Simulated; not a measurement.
# Cs2FeI6Na, PBE: a self-consistent calculation at fixed positions

Program: an electronic-structure code (development build), plane waves with its own PAW datasets. The cell is a known structure type with other elements put in, then strained and with its atoms displaced. It was generated, and needn't be a real material.

## Input

Lengths are in Å, energies in eV and positions fractional. Keys for the starting density, mixing and convergence are left out.

```yaml
crystal:
  lattice:
    - [0.014056, 5.864948, 5.788811]
    - [5.650336, 0.148939, 5.653928]
    - [5.821663, 5.901393, -0.022388]
  atoms:
    - { symbol: Cs, position: [0.762109, 0.771995, 0.757734] }
    - { symbol: Cs, position: [0.256804, 0.254677, 0.2535] }
    - { symbol: Fe, position: [0.005036, 0.029569, 0.986797] }
    - { symbol: I, position: [0.768143, 0.750047, 0.214823] }
    - { symbol: I, position: [0.26463, 0.210477, 0.764175] }
    - { symbol: I, position: [0.22652, 0.777475, 0.750246] }
    - { symbol: I, position: [0.764905, 0.224894, 0.201823] }
    - { symbol: I, position: [0.771474, 0.244251, 0.756835] }
    - { symbol: I, position: [0.244217, 0.756381, 0.214223] }
    - { symbol: Na, position: [0.48606, 0.50543, 0.498354] }
kpoints:
  mp_grid: { grid: [3, 3, 3], shift: [0.0, 0.0, 0.0] }
magnetization:
  spin_polarized: false
scf:
  occupations: { method: fermi_dirac }
  lower_state_search: "off"
hamiltonian:
  pseudopotentials: { kind: paw }
  xc: pbe
basis:
  ecutwfc: 420
```

## Result

- Free energy: -62393.5628 eV per cell, -6239.3563 eV per atom (its zero depends on the PAW datasets)
- Energy extrapolated to zero smearing: -62393.4293 eV per cell
- Valence electrons: 145
- k-points at the start of the run: 14
- Spin: not polarised

Electrons near each atom are the smooth valence density's integral over a sphere (radii in Å: Cs 1.40, Fe 1.40, I 1.40, Na 1.40). The spheres may overlap, only waves up to 11 Å⁻¹ are summed, and the values aren't ionic charges.

| Atom | Electrons |
|---|---|
| Cs 1 | 6.68 |
| Cs 2 | 6.68 |
| Fe 3 | 15.58 |
| I 4 | 15.10 |
| I 5 | 15.15 |
| I 6 | 15.12 |
| I 7 | 15.18 |
| I 8 | 15.12 |
| I 9 | 15.12 |
| Na 10 | 8.26 |

Long-wave Fourier components of the smooth valence density, as its integral over the cell times exp(-iG·r), in electrons:

| h k l | d, Å | Re | Im |
|---|---|---|---|
| 0 0 1 | 6.735 | 19.9 | 2.52 |
| 1 1 1 | 6.698 | 16.0 | -1.00 |
| 1 0 0 | 6.679 | 13.4 | -1.28 |
| 0 1 0 | 6.472 | 16.8 | -1.93 |
| 1 0 1 | 5.806 | 38.5 | 5.63 |
| 1 1 0 | 5.730 | 38.5 | -2.41 |
| 0 1 1 | 5.725 | 39.5 | 3.92 |
| 1 1 2 | 4.144 | 7.90 | -9.09 |
| 2 1 1 | 4.120 | 4.39 | 2.20 |
| 1 0 -1 | 4.108 | 6.08 | 2.55 |
| 0 1 -1 | 4.038 | 5.24 | -7.30 |
| 1 -1 0 | 4.012 | 4.82 | -2.04 |
| 1 2 1 | 3.995 | 5.81 | -14.4 |
| 2 1 2 | 3.534 | -1.56 | -1.56 |

This state isn't known to be the ground state.
